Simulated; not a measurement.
# La2In8Ni2, LDA: a self-consistent calculation at fixed positions

Program: an electronic-structure code (development build), plane waves with its own PAW datasets. The cell is a known structure type with other elements put in, then strained and with its atoms displaced. It was generated, and needn't be a real material.

## Input

Lengths are in Å, energies in eV and positions fractional. Keys for the starting density, mixing and convergence are left out.

```yaml
crystal:
  lattice:
    - [8.523542, 0.096249, 0.123383]
    - [0.051018, 4.678049, 0.091134]
    - [0.11252, 0.156793, 8.429356]
  atoms:
    - { symbol: La, position: [0.245348, 0.975933, 0.407082] }
    - { symbol: La, position: [0.74608, 0.96963, 0.646394] }
    - { symbol: In, position: [0.987409, 0.004278, 0.00976] }
    - { symbol: In, position: [0.483507, 0.96789, 0.986351] }
    - { symbol: In, position: [0.233676, 0.514409, 0.03273] }
    - { symbol: In, position: [0.733258, 0.533044, 0.986566] }
    - { symbol: Ni, position: [0.281216, 0.978394, 0.806298] }
    - { symbol: Ni, position: [0.79368, 0.040957, 0.164789] }
    - { symbol: In, position: [0.061907, 0.516606, 0.68358] }
    - { symbol: In, position: [0.42439, 0.540038, 0.707953] }
    - { symbol: In, position: [0.583629, 0.568266, 0.28376] }
    - { symbol: In, position: [0.958261, 0.479124, 0.275807] }
kpoints:
  mp_grid: { grid: [2, 4, 2], shift: [0.0, 0.5, 0.0] }
magnetization:
  spin_polarized: false
scf:
  occupations: { method: fermi_dirac, width: 0.033 }
  lower_state_search: "off"
hamiltonian:
  pseudopotentials: { kind: paw }
  xc: lda
basis:
  ecutwfc: 420
```

## Result

- Free energy: -67355.4426 eV per cell, -5612.9535 eV per atom (its zero depends on the PAW datasets)
- Energy extrapolated to zero smearing: -67355.4220 eV per cell
- Valence electrons: 162
- k-points at the start of the run: 8
- Spin: not polarised

Electrons near each atom are the smooth valence density's integral over a sphere (radii in Å: La 1.40, In 1.40, Ni 1.38). The spheres may overlap, only waves up to 11 Å⁻¹ are summed, and the values aren't ionic charges.

| Atom | Electrons |
|---|---|
| La 1 | 8.08 |
| La 2 | 8.08 |
| In 3 | 11.77 |
| In 4 | 11.56 |
| In 5 | 11.43 |
| In 6 | 11.52 |
| Ni 7 | 17.54 |
| Ni 8 | 17.78 |
| In 9 | 11.41 |
| In 10 | 11.50 |
| In 11 | 11.42 |
| In 12 | 11.45 |

Long-wave Fourier components of the smooth valence density, as its integral over the cell times exp(-iG·r), in electrons:

| h k l | d, Å | Re | Im |
|---|---|---|---|
| 1 0 0 | 8.520 | 3.00 | -1.52 |
| 0 0 1 | 8.422 | 36.4 | 1.51 |
| 1 0 1 | 6.073 | 32.1 | -4.79 |
| 1 0 -1 | 5.910 | -32.4 | 16.2 |
| 0 1 0 | 4.675 | 5.50 | 11.7 |
| 2 0 0 | 4.260 | -14.3 | 10.5 |
| 0 0 2 | 4.211 | -14.0 | -10.5 |
| 0 1 1 | 4.154 | 7.68 | 4.51 |
| 1 1 0 | 4.136 | 3.68 | -9.30 |
| 1 -1 0 | 4.062 | -5.34 | 9.76 |
| 0 1 -1 | 4.024 | 20.7 | -4.45 |
| 2 0 1 | 3.844 | -12.9 | 4.41 |
| 1 0 2 | 3.817 | 21.1 | -10.5 |
| 1 1 1 | 3.783 | 8.52 | -5.75 |

This state isn't known to be the ground state.
